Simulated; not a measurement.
# Pb2Se2SnLi2Au, LDA: a self-consistent calculation at fixed positions

Program: an electronic-structure code (development build), plane waves with its own PAW datasets. The cell is a stack of two films. It was generated, and needn't be a real material.

## Input

Lengths are in Å, energies in eV and positions fractional. Keys for the starting density, mixing and convergence are left out.

```yaml
crystal:
  lattice:
    - [4.47631, -0.024044, -0.070111]
    - [2.217332, 3.924927, -0.00688]
    - [-0.176536, 0.081918, 11.429255]
  atoms:
    - { symbol: Pb, position: [0.161388, 0.30341, 0.242929] }
    - { symbol: Pb, position: [0.492192, 0.659113, 0.525026] }
    - { symbol: Se, position: [0.405785, 0.725133, 0.066657] }
    - { symbol: Se, position: [0.819296, 0.976734, 0.362766] }
    - { symbol: Sn, position: [0.257868, 0.110421, 0.942907] }
    - { symbol: Li, position: [0.639905, 0.427608, 0.750411] }
    - { symbol: Li, position: [0.338775, 0.055552, 0.670343] }
    - { symbol: Au, position: [0.036532, 0.730052, 0.845867] }
kpoints:
  mp_grid: { grid: [5, 5, 2], shift: [0.0, 0.5, 0.0] }
magnetization:
  spin_polarized: false
scf:
  occupations: { method: fermi_dirac, width: 0.0716 }
  lower_state_search: "off"
hamiltonian:
  pseudopotentials: { kind: paw }
  xc: lda
basis:
  ecutwfc: 420
```

## Result

- Free energy: -53117.3116 eV per cell, -6639.6639 eV per atom (its zero depends on the PAW datasets)
- Energy extrapolated to zero smearing: -53117.2798 eV per cell
- Valence electrons: 99
- k-points at the start of the run: 26
- Spin: not polarised

Electrons near each atom are the smooth valence density's integral over a sphere (radii in Å: Pb 1.40, Se 1.40, Sn 1.40, Li 1.40, Au 1.40). The spheres may overlap, only waves up to 11 Å⁻¹ are summed, and the values aren't ionic charges.

| Atom | Electrons |
|---|---|
| Pb 1 | 11.91 |
| Pb 2 | 11.99 |
| Se 3 | 15.39 |
| Se 4 | 14.89 |
| Sn 5 | 12.75 |
| Li 6 | 2.72 |
| Li 7 | 2.79 |
| Au 8 | 17.89 |

Long-wave Fourier components of the smooth valence density, as its integral over the cell times exp(-iG·r), in electrons:

| h k l | d, Å | Re | Im |
|---|---|---|---|
| 0 0 1 | 11.424 | 13.1 | -4.12 |
| 0 0 2 | 5.712 | 5.93 | 20.0 |
| 0 1 0 | 3.937 | 8.27 | 19.6 |
| 1 0 0 | 3.908 | 1.34 | -17.2 |
| 1 1 0 | 3.873 | 3.57 | -2.10 |
| 0 0 3 | 3.808 | -1.97 | 4.46 |
| 0 1 1 | 3.738 | -11.1 | -0.89 |
| 1 0 -1 | 3.736 | 0.14 | -26.0 |
| 0 1 -1 | 3.706 | 11.0 | 9.67 |
| 1 1 -1 | 3.690 | -2.28 | -9.86 |
| 1 0 1 | 3.659 | 7.99 | -20.4 |
| 1 1 1 | 3.646 | -6.95 | -4.05 |
| 1 0 -2 | 3.277 | -13.3 | -31.6 |
| 0 1 2 | 3.263 | 1.74 | 29.4 |

This state isn't known to be the ground state.
